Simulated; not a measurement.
# N3Ca3B, PBE: a self-consistent calculation at fixed positions

Program: an electronic-structure code (development build), plane waves with its own PAW datasets. The cell is strained, with displaced atoms. It was generated, and needn't be a real material.

## Input

Lengths are in Å, energies in eV and positions fractional. Keys for the starting density, mixing and convergence are left out.

```yaml
crystal:
  lattice:
    - [3.635932, -0.012092, 0.011233]
    - [-0.012092, 3.614087, 0.020754]
    - [0.025995, 0.048026, 8.363155]
  atoms:
    - { symbol: "N", position: [0.991894, 0.957259, 0.332705] }
    - { symbol: "N", position: [0.044221, 0.987281, 0.658996] }
    - { symbol: Ca, position: [0.498619, 0.503273, 0.28708] }
    - { symbol: Ca, position: [0.48325, 0.479101, 0.67996] }
    - { symbol: "N", position: [0.511748, 0.496161, 0.005247] }
    - { symbol: Ca, position: [0.018706, 0.945431, 0.005149] }
    - { symbol: B, position: [0.99564, 0.016123, 0.479219] }
kpoints:
  mp_grid: { grid: [5, 5, 2], shift: [0.0, 0.5, 0.0] }
magnetization:
  spin_polarized: false
scf:
  occupations: { method: fermi_dirac, width: 0.0414 }
  lower_state_search: "off"
hamiltonian:
  pseudopotentials: { kind: paw }
  xc: pbe
basis:
  ecutwfc: 420
```

## Result

- Free energy: -6764.4244 eV per cell, -966.3463 eV per atom (its zero depends on the PAW datasets)
- Energy extrapolated to zero smearing: -6764.4216 eV per cell
- Valence electrons: 48
- k-points at the start of the run: 26
- Spin: not polarised

Electrons near each atom are the smooth valence density's integral over a sphere (radii in Å: N 1.02, Ca 1.40, B 1.15). The spheres may overlap, only waves up to 11 Å⁻¹ are summed, and the values aren't ionic charges.

| Atom | Electrons |
|---|---|
| N 1 | 5.21 |
| N 2 | 4.87 |
| Ca 3 | 8.60 |
| Ca 4 | 8.51 |
| N 5 | 4.64 |
| Ca 6 | 8.53 |
| B 7 | 4.31 |

Long-wave Fourier components of the smooth valence density, as the integral over the cell of the density times exp(-iG·r), in electrons:

| h k l | d, Å | Re | Im |
|---|---|---|---|
| 0 0 1 | 8.363 | 0.49 | -1.52 |
| 0 0 2 | 4.181 | -1.45 | -2.83 |
| 1 0 0 | 3.636 | -1.07 | -2.05 |
| 0 1 0 | 3.614 | -1.37 | 2.58 |
| 1 0 1 | 3.342 | 2.42 | 0.25 |
| 0 1 1 | 3.331 | 2.05 | 1.96 |
| 1 0 -1 | 3.327 | -0.73 | 0.34 |
| 0 1 -1 | 3.304 | -0.99 | 1.52 |
| 0 0 3 | 2.788 | 22.8 | 1.91 |
| 1 0 2 | 2.752 | 6.76 | 2.14 |
| 0 1 2 | 2.750 | 6.92 | 3.03 |
| 1 0 -2 | 2.735 | 9.52 | -1.53 |
| 0 1 -2 | 2.719 | 8.77 | -0.23 |
| 1 -1 0 | 2.572 | 23.9 | -4.01 |

This state isn't known to be the ground state.
